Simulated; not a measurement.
# Al2K2O4, PBE: a self-consistent calculation at fixed positions

Program: an electronic-structure code (development build), plane waves with its own PAW datasets. The cell is disordered. It was generated, and needn't be a real material.

## Input

Lengths are in Å, energies in eV and positions fractional. Keys for the starting density, mixing and convergence are left out.

```yaml
crystal:
  lattice:
    - [5.036242, 0.625923, -0.115163]
    - [-0.240482, 4.936943, -0.05378]
    - [1.093535, -0.615334, 5.029775]
  atoms:
    - { symbol: Al, position: [0.201139, 0.361252, 0.895988] }
    - { symbol: Al, position: [0.731529, 0.38787, 0.860437] }
    - { symbol: K, position: [0.526428, 0.49903, 0.418373] }
    - { symbol: K, position: [0.897326, 0.910272, 0.052104] }
    - { symbol: O, position: [0.071272, 0.956374, 0.49559] }
    - { symbol: O, position: [0.359956, 0.881299, 0.183895] }
    - { symbol: O, position: [0.063245, 0.53227, 0.291051] }
    - { symbol: O, position: [0.064782, 0.310911, 0.521392] }
kpoints:
  mp_grid: { grid: [4, 4, 4], shift: [0.0, 0.5, 0.0] }
magnetization:
  spin_polarized: false
scf:
  occupations: { method: fermi_dirac }
  lower_state_search: "off"
hamiltonian:
  pseudopotentials: { kind: paw }
  xc: pbe
basis:
  ecutwfc: 420
```

## Result

- Free energy: -6408.6126 eV per cell, -801.0766 eV per atom (its zero depends on the PAW datasets)
- Energy extrapolated to zero smearing: -6408.5325 eV per cell
- Valence electrons: 48
- k-points at the start of the run: 32
- Spin: not polarised

Electrons near each atom are the smooth valence density's integral over a sphere (radii in Å: Al 1.40, K 1.40, O 0.95). The spheres may overlap, only waves up to 11 Å⁻¹ are summed, and the values aren't ionic charges.

| Atom | Electrons |
|---|---|
| Al 1 | 2.12 |
| Al 2 | 2.09 |
| K 3 | 8.00 |
| K 4 | 8.03 |
| O 5 | 5.33 |
| O 6 | 5.36 |
| O 7 | 5.49 |
| O 8 | 5.48 |

Long-wave Fourier components of the smooth valence density, as the integral over the cell of the density times exp(-iG·r), in electrons:

| h k l | d, Å | Re | Im |
|---|---|---|---|
| 0 0 1 | 5.044 | -6.93 | -13.3 |
| 1 0 0 | 4.974 | 10.2 | -5.36 |
| 0 1 0 | 4.870 | -1.35 | 2.82 |
| 1 0 1 | 3.924 | -5.15 | 6.01 |
| 0 1 -1 | 3.811 | 2.02 | 4.98 |
| 1 1 0 | 3.671 | 5.32 | -2.10 |
| 1 -1 0 | 3.315 | 5.13 | 1.27 |
| 0 1 1 | 3.260 | 14.2 | 7.47 |
| 1 0 -1 | 3.253 | 1.75 | 4.69 |
| 1 -1 1 | 3.118 | -4.34 | 3.44 |
| 1 1 1 | 2.997 | -3.00 | 6.17 |
| 1 1 -1 | 2.941 | -2.87 | 6.31 |
| 0 0 2 | 2.522 | 7.03 | -0.40 |
| 1 -1 -1 | 2.518 | -2.80 | -4.33 |

This state isn't known to be the ground state.
